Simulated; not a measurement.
# Zr3N3B, HSE06: a self-consistent calculation at fixed positions

Program: an electronic-structure code (development build), plane waves with its own PAW datasets. The cell is a known structure type with other elements put in, then strained and with its atoms displaced. It was generated, and needn't be a real material.

## Input

Lengths are in Å, energies in eV and positions fractional. Keys for the starting density, mixing and convergence are left out.

```yaml
crystal:
  lattice:
    - [3.076715, 0.000247, 0.002918]
    - [0.00025, 3.125305, -0.001839]
    - [0.007265, -0.004519, 7.680777]
  atoms:
    - { symbol: Zr, position: [0.023993, 0.963281, 0.992359] }
    - { symbol: Zr, position: [0.494232, 0.507416, 0.298071] }
    - { symbol: Zr, position: [0.519482, 0.510719, 0.734198] }
    - { symbol: "N", position: [0.520655, 0.492472, 0.991399] }
    - { symbol: "N", position: [0.898371, 0.98235, 0.331584] }
    - { symbol: "N", position: [0.031592, 0.029156, 0.680464] }
    - { symbol: B, position: [0.001109, 0.994819, 0.503242] }
kpoints:
  mp_grid: { grid: [4, 4, 2], shift: [0, 0, 0] }
magnetization:
  spin_polarized: false
scf:
  occupations: { method: fermi_dirac }
hamiltonian:
  pseudopotentials: { kind: paw }
  xc: hse06
basis:
  ecutwfc: 420
```

## Result

The hybrid ran on the mesh above. Its free energy and density were then corrected to a 6×6×3 mesh, by adding the change that a PBE run showed between the two meshes.

- Free energy: -13871.4613 eV per cell, -1981.6373 eV per atom (its zero depends on the PAW datasets)
- Valence electrons: 54
- k-points at the start of the run: 20
- Spin: not polarised

Electrons near each atom are the smooth valence density's integral over a sphere (radii in Å: Zr 1.40, N 1.02, B 1.15). The spheres may overlap, only waves up to 11 Å⁻¹ are summed, and the values aren't ionic charges.

| Atom | Electrons |
|---|---|
| Zr 1 | 10.66 |
| Zr 2 | 10.71 |
| Zr 3 | 10.82 |
| N 4 | 5.24 |
| N 5 | 5.46 |
| N 6 | 5.37 |
| B 7 | 4.45 |

Long-wave Fourier components of the smooth valence density, as its integral over the cell times exp(-iG·r), in electrons:

| h k l | d, Å | Re | Im |
|---|---|---|---|
| 0 0 1 | 7.681 | 4.18 | 1.42 |
| 0 0 2 | 3.840 | -4.97 | 4.31 |
| 0 1 0 | 3.125 | -1.61 | 1.80 |
| 1 0 0 | 3.077 | -2.08 | 1.45 |
| 0 1 -1 | 2.896 | -0.50 | 1.11 |
| 0 1 1 | 2.894 | 0.87 | 1.01 |
| 1 0 1 | 2.858 | 2.07 | -0.55 |
| 1 0 -1 | 2.854 | -0.85 | -1.64 |
| 0 0 3 | 2.560 | 17.8 | -1.05 |
| 0 1 -2 | 2.425 | 8.08 | 1.92 |
| 0 1 2 | 2.423 | 6.38 | -0.65 |
| 1 0 2 | 2.403 | 5.76 | -3.00 |
| 1 0 -2 | 2.399 | 9.12 | 0.48 |
| 1 1 0 | 2.193 | 18.4 | 0.14 |

This state isn't known to be the ground state.
